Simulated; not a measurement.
# TmN, PBE with spin-orbit coupling: a self-consistent calculation at fixed positions

Program: an electronic-structure code (development build), plane waves with its own PAW datasets. The cell is a crystal's, with a point defect. It was generated, and needn't be a real material.

## Input

Lengths are in Å, energies in eV and positions fractional. Keys for the starting density, mixing and convergence are left out.

```yaml
crystal:
  lattice:
    - [-0.015719, 2.426674, 2.417462]
    - [2.3785, -0.01697, 2.418713]
    - [2.354717, 2.404142, 0.006814]
  atoms:
    - { symbol: Tm, position: [0.894169, 0.095033, 0.042199], spin: 2, spin_axis: [0.69972, 0.71441, 0.00202] }
    - { symbol: "N", position: [0.552159, 0.613845, 0.33739] }
kpoints:
  mp_grid: { grid: [6, 6, 6], shift: [0.0, 0.0, 0.5] }
magnetization:
  noncollinear: true
  spin_orbit: true
scf:
  occupations: { method: fermi_dirac, width: 0.0331 }
hamiltonian:
  pseudopotentials: { kind: paw_fr }
  xc: pbe
basis:
  ecutwfc: 420
```

## Result

- Free energy: -13312.5596 eV per cell, -6656.2798 eV per atom (its zero depends on the PAW datasets)
- Energy extrapolated to zero smearing: -13312.5561 eV per cell
- Valence electrons: 28
- k-points at the start of the run: 216
- Spin: spinor wavefunctions
- Total spin moment of the cell: about (1.4, -0.2, 0.2) μB

Electrons near each atom are the smooth valence density's integral over a sphere (radii in Å: Tm 1.40, N 1.02). The spheres may overlap, only waves up to 11 Å⁻¹ are summed, and the values aren't ionic charges. The spin moments are the program's own, under a smooth weight round each atom that overlaps its neighbours', so an atom can show some of a neighbour's spin and they needn't add up to the total.

| Atom | Electrons | Spin moment (x, y, z), μB |
|---|---|---|
| Tm 1 | 21.33 | 1.30, -0.17, 0.21 |
| N 2 | 4.99 | 0.18, -0.02, 0.03 |

Long-wave Fourier components of the smooth valence density, as its integral over the cell times exp(-iG·r), in electrons:

| h k l | d, Å | Re | Im |
|---|---|---|---|
| 0 1 0 | 2.792 | 9.91 | -6.27 |
| 1 0 0 | 2.790 | 8.69 | 10.3 |
| 1 1 1 | 2.766 | 11.4 | -2.85 |
| 0 0 1 | 2.755 | 12.7 | -6.71 |
| 1 0 1 | 2.424 | 14.7 | 7.14 |
| 1 1 0 | 2.415 | 14.9 | -1.56 |
| 0 1 1 | 2.374 | 11.3 | -9.26 |
| 2 1 1 | 1.713 | 9.97 | 3.81 |
| 1 -1 0 | 1.710 | 4.29 | 9.68 |
| 0 1 -1 | 1.709 | 8.82 | -4.58 |
| 1 2 1 | 1.696 | 7.69 | -7.69 |
| 1 0 -1 | 1.690 | 5.98 | 6.17 |
| 1 1 2 | 1.682 | 9.17 | -2.99 |
| 2 0 1 | 1.465 | 2.90 | 6.44 |

This state isn't known to be the ground state. An open f shell has many self-consistent states, and a run often ends in a higher one.
